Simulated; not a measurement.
# H2Br2, a composed functional: a self-consistent calculation at fixed positions

Program: an electronic-structure code (development build), plane waves with its own PAW datasets. The cell is strained, with displaced atoms. It was generated, and needn't be a real material.

## Input

Lengths are in Å, energies in eV and positions fractional. Keys for the starting density, mixing and convergence are left out.

```yaml
crystal:
  lattice:
    - [-2.766123, 0.025234, 2.798498]
    - [2.954307, -0.083019, 2.986683]
    - [-0.108252, 5.624219, -0.057785]
  atoms:
    - { symbol: H, position: [0.980265, 0.983437, 0.026606] }
    - { symbol: H, position: [0.519983, 0.51775, 0.516382] }
    - { symbol: Br, position: [0.970067, 0.987511, 0.517062] }
    - { symbol: Br, position: [0.47745, 0.504403, 0.005697] }
kpoints:
  mp_grid: { grid: [5, 4, 3], shift: [0.0, 0.5, 0.0] }
magnetization:
  spin_polarized: false
scf:
  occupations: { method: fermi_dirac, width: 0.0177 }
  lower_state_search: "off"
hamiltonian:
  pseudopotentials: { kind: paw }
  xc: { exchange: r2scan, correlation: pbe }
basis:
  ecutwfc: 500
```

## Result

- Free energy: -5611.4830 eV per cell, -1402.8707 eV per atom (its zero depends on the PAW datasets)
- Energy extrapolated to zero smearing: -5611.4828 eV per cell
- Valence electrons: 16
- k-points at the start of the run: 30
- Spin: not polarised

Electrons near each atom are the smooth valence density's integral over a sphere (radii in Å: H 0.66, Br 1.40). The spheres may overlap, only waves up to 11 Å⁻¹ are summed, and the values aren't ionic charges.

| Atom | Electrons |
|---|---|
| H 1 | 0.30 |
| H 2 | 0.31 |
| Br 3 | 5.83 |
| Br 4 | 5.83 |

Long-wave Fourier components of the smooth valence density, as its integral over the cell times exp(-iG·r), in electrons:

| h k l | d, Å | Re | Im |
|---|---|---|---|
| 0 0 1 | 5.620 | 0.03 | 0.34 |
| 0 1 0 | 4.198 | -0.02 | 0.64 |
| 1 0 0 | 3.934 | -0.04 | 0.36 |
| 0 1 -1 | 3.431 | -5.96 | -0.53 |
| 0 1 1 | 3.300 | -5.64 | 0.15 |
| 1 0 1 | 3.243 | -5.45 | -0.78 |
| 1 0 -1 | 3.204 | -5.18 | -1.36 |
| 1 1 0 | 2.888 | 5.84 | 0.95 |
| 1 -1 0 | 2.854 | 5.77 | 0.68 |
| 0 0 2 | 2.810 | 5.55 | -0.92 |
| 1 1 -1 | 2.588 | 0.07 | -0.23 |
| 1 -1 1 | 2.584 | -0.01 | 0.25 |
| 1 1 1 | 2.549 | 0.03 | 0.01 |
| 0 1 -2 | 2.381 | -0.10 | 0.52 |

This state isn't known to be the ground state.
